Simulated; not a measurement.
# SY2, a composed functional: a self-consistent calculation at fixed positions

Program: an electronic-structure code (development build), plane waves with its own PAW datasets. The cell is a known structure type with other elements put in, then strained and with its atoms displaced. It was generated, and needn't be a real material.

## Input

Lengths are in Å, energies in eV and positions fractional. Keys for the starting density, mixing and convergence are left out.

```yaml
crystal:
  lattice:
    - [0.000481, 3.42536, 3.424916]
    - [3.416119, 0.002653, 3.422745]
    - [3.418353, 3.425422, 0.000419]
  atoms:
    - { symbol: S, position: [0.992658, 0.998703, 0.979381] }
    - { symbol: "Y", position: [0.252046, 0.222753, 0.226208] }
    - { symbol: "Y", position: [0.739804, 0.719929, 0.76857] }
kpoints:
  mp_grid: { grid: [5, 5, 5], shift: [0.0, 0.5, 0.5] }
magnetization:
  spin_polarized: false
scf:
  occupations: { method: fermi_dirac }
  lower_state_search: "off"
hamiltonian:
  pseudopotentials: { kind: paw }
  xc:
    exchange: { pbe: { weight: 1.0, kappa: 0.969, mu: 0.196 } }
    correlation: pbesol
basis:
  ecutwfc: 420
```

## Result

- Free energy: -8590.1683 eV per cell, -2863.3894 eV per atom (its zero depends on the PAW datasets)
- Energy extrapolated to zero smearing: -8590.1013 eV per cell
- Valence electrons: 28
- k-points at the start of the run: 63
- Spin: not polarised

Electrons near each atom are the smooth valence density's integral over a sphere (radii in Å: S 1.32, Y 1.40). The spheres may overlap, only waves up to 11 Å⁻¹ are summed, and the values aren't ionic charges.

| Atom | Electrons |
|---|---|
| S 1 | 5.35 |
| Y 2 | 8.93 |
| Y 3 | 8.94 |

Long-wave Fourier components of the smooth valence density, as its integral over the cell times exp(-iG·r), in electrons:

| h k l | d, Å | Re | Im |
|---|---|---|---|
| 1 1 1 | 3.952 | 2.46 | 0.41 |
| 0 0 1 | 3.952 | 5.47 | 0.50 |
| 1 0 0 | 3.951 | 3.14 | 0.16 |
| 0 1 0 | 3.948 | 3.54 | 0.01 |
| 1 0 1 | 3.424 | -8.76 | 0.09 |
| 1 1 0 | 3.424 | -8.51 | -2.31 |
| 0 1 1 | 3.417 | -8.45 | -1.89 |
| 2 1 1 | 2.422 | 9.29 | 2.32 |
| 0 1 -1 | 2.420 | 9.42 | 1.08 |
| 1 1 2 | 2.420 | 9.10 | 2.34 |
| 1 0 -1 | 2.419 | 9.48 | -0.06 |
| 1 2 1 | 2.418 | 8.87 | 3.40 |
| 1 -1 0 | 2.418 | 9.46 | -1.15 |
| 2 1 2 | 2.065 | 1.83 | 0.60 |

This state isn't known to be the ground state.
